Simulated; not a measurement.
# Br2Ba2H2, r2SCAN with spin-orbit coupling: a self-consistent calculation at fixed positions

Program: an electronic-structure code (development build), plane waves with its own PAW datasets. The cell is strained, with displaced atoms. It was generated, and needn't be a real material.

## Input

Lengths are in Å, energies in eV and positions fractional. Keys for the starting density, mixing and convergence are left out.

```yaml
crystal:
  lattice:
    - [4.694772, -0.002164, -0.06264]
    - [-0.002164, 4.659639, 0.030695]
    - [-0.102142, 0.050052, 7.372452]
  atoms:
    - { symbol: Br, position: [0.236739, 0.270373, 0.666458] }
    - { symbol: Br, position: [0.744355, 0.754573, 0.337079] }
    - { symbol: Ba, position: [0.259204, 0.243725, 0.185647] }
    - { symbol: Ba, position: [0.738629, 0.741753, 0.807407] }
    - { symbol: H, position: [0.734761, 0.236497, 0.975772] }
    - { symbol: H, position: [0.252241, 0.747306, 0.989855] }
kpoints:
  mp_grid: { grid: [4, 4, 3], shift: [0.5, 0.5, 0.0] }
magnetization:
  noncollinear: true
  spin_orbit: true
scf:
  occupations: { method: methfessel_paxton, width: 0.0301 }
hamiltonian:
  pseudopotentials: { kind: paw_fr }
  xc: r2scan
basis:
  ecutwfc: 500
```

## Result

- Free energy: -17522.7207 eV per cell, -2920.4534 eV per atom (its zero depends on the PAW datasets)
- Energy extrapolated to zero smearing: -17522.7207 eV per cell
- Valence electrons: 36
- k-points at the start of the run: 24
- Spin: spinor wavefunctions, with every site's spin moment under 0.01 μB

Electrons near each atom are the smooth valence density's integral over a sphere (radii in Å: Br 1.40, Ba 1.40, H 0.66). The spheres may overlap, only waves up to 11 Å⁻¹ are summed, and the values aren't ionic charges.

| Atom | Electrons |
|---|---|
| Br 1 | 6.12 |
| Br 2 | 6.12 |
| Ba 3 | 7.29 |
| Ba 4 | 7.31 |
| H 5 | 0.65 |
| H 6 | 0.64 |

Long-wave Fourier components of the smooth valence density, as the integral over the cell of the density times exp(-iG·r), in electrons:

| h k l | d, Å | Re | Im |
|---|---|---|---|
| 0 0 1 | 7.370 | 1.79 | 0.46 |
| 1 0 0 | 4.694 | -0.66 | 0.01 |
| 0 1 0 | 4.659 | -0.50 | 0.05 |
| 1 0 -1 | 4.008 | 1.68 | -0.67 |
| 0 1 1 | 3.962 | -1.69 | -1.30 |
| 0 1 -1 | 3.915 | 2.20 | 0.72 |
| 1 0 1 | 3.911 | -2.52 | 0.06 |
| 0 0 2 | 3.685 | -8.64 | 0.18 |
| 1 -1 0 | 3.308 | 13.0 | 0.66 |
| 1 1 0 | 3.306 | -13.1 | -0.12 |
| 1 -1 -1 | 3.050 | -1.37 | -0.39 |
| 1 1 -1 | 3.027 | 1.82 | -0.13 |
| 1 1 1 | 3.005 | 2.40 | 0.08 |
| 1 -1 1 | 2.986 | -2.78 | -0.60 |

This state isn't known to be the ground state.
